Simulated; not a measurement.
# Al2Se4Hg, revPBE0: a self-consistent calculation at fixed positions

Program: an electronic-structure code (development build), plane waves with its own PAW datasets. The cell is a known structure type with other elements put in, then strained and with its atoms displaced. It was generated, and needn't be a real material.

## Input

Lengths are in Å, energies in eV and positions fractional. Keys for the starting density, mixing and convergence are left out.

```yaml
crystal:
  lattice:
    - [0.006408, 5.752525, -0.006166]
    - [5.787369, 0.006408, -0.002529]
    - [2.899439, 2.885685, -5.820056]
  atoms:
    - { symbol: Al, position: [0.724623, 0.284102, 0.450274] }
    - { symbol: Se, position: [0.409393, 0.410413, 0.736794] }
    - { symbol: Se, position: [0.597397, 0.026712, 0.252988] }
    - { symbol: Se, position: [0.862673, 0.891587, 0.759249] }
    - { symbol: Se, position: [0.135694, 0.659715, 0.233203] }
    - { symbol: Hg, position: [0.938354, 0.947439, 0.020599] }
    - { symbol: Al, position: [0.508991, 0.528302, 0.968014] }
kpoints:
  mp_grid: { grid: [2, 2, 2], shift: [0, 0, 0] }
magnetization:
  spin_polarized: false
scf:
  occupations: { method: fermi_dirac, width: 0.1138 }
hamiltonian:
  pseudopotentials: { kind: paw }
  xc: revpbe0
basis:
  ecutwfc: 420
```

## Result

The hybrid ran on the mesh above. Its free energy and density were then corrected to a 4×4×3 mesh, by adding the change that a revPBE run showed between the two meshes.

- Free energy: -36796.4397 eV per cell, -5256.6342 eV per atom (its zero depends on the PAW datasets)
- Valence electrons: 90
- k-points at the start of the run: 8
- Spin: not polarised

Electrons near each atom are the smooth valence density's integral over a sphere (radii in Å: Al 1.40, Se 1.40, Hg 1.40). The spheres may overlap, only waves up to 11 Å⁻¹ are summed, and the values aren't ionic charges.

| Atom | Electrons |
|---|---|
| Al 1 | 1.71 |
| Se 2 | 15.12 |
| Se 3 | 15.26 |
| Se 4 | 15.38 |
| Se 5 | 15.11 |
| Hg 6 | 19.21 |
| Al 7 | 2.02 |

Long-wave Fourier components of the smooth valence density, as its integral over the cell times exp(-iG·r), in electrons:

| h k l | d, Å | Re | Im |
|---|---|---|---|
| 0 0 1 | 5.816 | 18.1 | -2.23 |
| 0 1 1 | 5.183 | 23.2 | -0.13 |
| 0 1 0 | 5.180 | 19.2 | 14.9 |
| 1 0 1 | 5.161 | 12.4 | 2.25 |
| 1 0 0 | 5.152 | 8.79 | 8.46 |
| 1 1 1 | 4.084 | 9.61 | 20.4 |
| 1 -1 0 | 4.075 | 16.3 | 6.57 |
| 1 1 2 | 3.346 | 15.6 | -36.6 |
| 1 1 0 | 3.339 | 11.6 | 50.4 |
| 1 -1 1 | 3.339 | 14.4 | 44.5 |
| 1 -1 -1 | 3.336 | 12.1 | -42.7 |
| 0 1 2 | 3.222 | 8.60 | -3.75 |
| 0 1 -1 | 3.220 | 5.61 | 14.3 |
| 1 0 2 | 3.218 | 12.2 | 1.57 |

This state isn't known to be the ground state.
